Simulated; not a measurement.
# Cm4Cl12, PBE: a self-consistent calculation at fixed positions

Program: an electronic-structure code (development build), plane waves with its own PAW datasets. The cell is strained, with displaced atoms. It was generated, and needn't be a real material.

## Input

Lengths are in Å, energies in eV and positions fractional. Keys for the starting density, mixing and convergence are left out.

```yaml
crystal:
  lattice:
    - [3.625645, 6.267926, 0.003393]
    - [-3.632126, 6.271667, 0.007658]
    - [-0.004841, 0.007241, 8.226857]
  atoms:
    - { symbol: Cm, position: [0.347224, 0.354244, 0.139201] }
    - { symbol: Cm, position: [0.320177, 0.347495, 0.661704] }
    - { symbol: Cm, position: [0.659448, 0.663239, 0.378166] }
    - { symbol: Cm, position: [0.660211, 0.674682, 0.863132] }
    - { symbol: Cl, position: [0.401283, 0.89356, 0.097739] }
    - { symbol: Cl, position: [0.416576, 0.884589, 0.611417] }
    - { symbol: Cl, position: [0.080045, 0.283824, 0.38578] }
    - { symbol: Cl, position: [0.078291, 0.32974, 0.870203] }
    - { symbol: Cl, position: [0.717931, 0.361203, 0.120114] }
    - { symbol: Cl, position: [0.698143, 0.409887, 0.646589] }
    - { symbol: Cl, position: [0.640022, 0.05883, 0.366821] }
    - { symbol: Cl, position: [0.628931, 0.121503, 0.889558] }
    - { symbol: Cl, position: [0.897888, 0.688185, 0.124126] }
    - { symbol: Cl, position: [0.908265, 0.709685, 0.628466] }
    - { symbol: Cl, position: [0.326176, 0.629968, 0.386863] }
    - { symbol: Cl, position: [0.291509, 0.612252, 0.878816] }
kpoints:
  mp_grid: { grid: [3, 3, 3], shift: [0.5, 0.5, 0.0] }
magnetization:
  spin_polarized: false
scf:
  occupations: { method: fermi_dirac }
  lower_state_search: "off"
hamiltonian:
  pseudopotentials: { kind: paw }
  xc: pbe
basis:
  ecutwfc: 420
```

## Result

- Free energy: -77742.0172 eV per cell, -4858.8761 eV per atom (its zero depends on the PAW datasets)
- Energy extrapolated to zero smearing: -77740.5469 eV per cell
- Valence electrons: 156
- k-points at the start of the run: 14
- Spin: not polarised

Electrons near each atom are the smooth valence density's integral over a sphere (radii in Å: Cm 1.40, Cl 1.28). The spheres may overlap, only waves up to 11 Å⁻¹ are summed, and the values aren't ionic charges.

| Atom | Electrons |
|---|---|
| Cm 1 | 15.35 |
| Cm 2 | 15.44 |
| Cm 3 | 15.46 |
| Cm 4 | 15.48 |
| Cl 5 | 6.27 |
| Cl 6 | 6.33 |
| Cl 7 | 6.20 |
| Cl 8 | 6.32 |
| Cl 9 | 6.25 |
| Cl 10 | 6.32 |
| Cl 11 | 6.22 |
| Cl 12 | 6.25 |
| Cl 13 | 6.27 |
| Cl 14 | 6.27 |
| Cl 15 | 6.30 |
| Cl 16 | 6.32 |

Long-wave Fourier components of the smooth valence density, as its integral over the cell times exp(-iG·r), in electrons:

| h k l | d, Å | Re | Im |
|---|---|---|---|
| 0 0 1 | 8.227 | 1.97 | 3.63 |
| 0 1 0 | 6.284 | -38.8 | 4.08 |
| 1 0 0 | 6.279 | -36.2 | 3.62 |
| 1 1 0 | 6.270 | -29.5 | -1.07 |
| 0 1 1 | 4.999 | -1.62 | -7.85 |
| 1 0 -1 | 4.992 | -3.30 | -1.55 |
| 1 1 1 | 4.991 | 0.75 | 2.05 |
| 1 0 1 | 4.991 | 0.75 | 0.28 |
| 0 1 -1 | 4.989 | -1.53 | -0.52 |
| 1 1 -1 | 4.982 | 1.72 | 9.02 |
| 0 0 2 | 4.113 | -6.10 | 1.68 |
| 1 -1 0 | 3.629 | 25.1 | 7.80 |
| 1 2 0 | 3.624 | 29.2 | -3.93 |
| 2 1 0 | 3.620 | 23.2 | -0.98 |

This state isn't known to be the ground state.
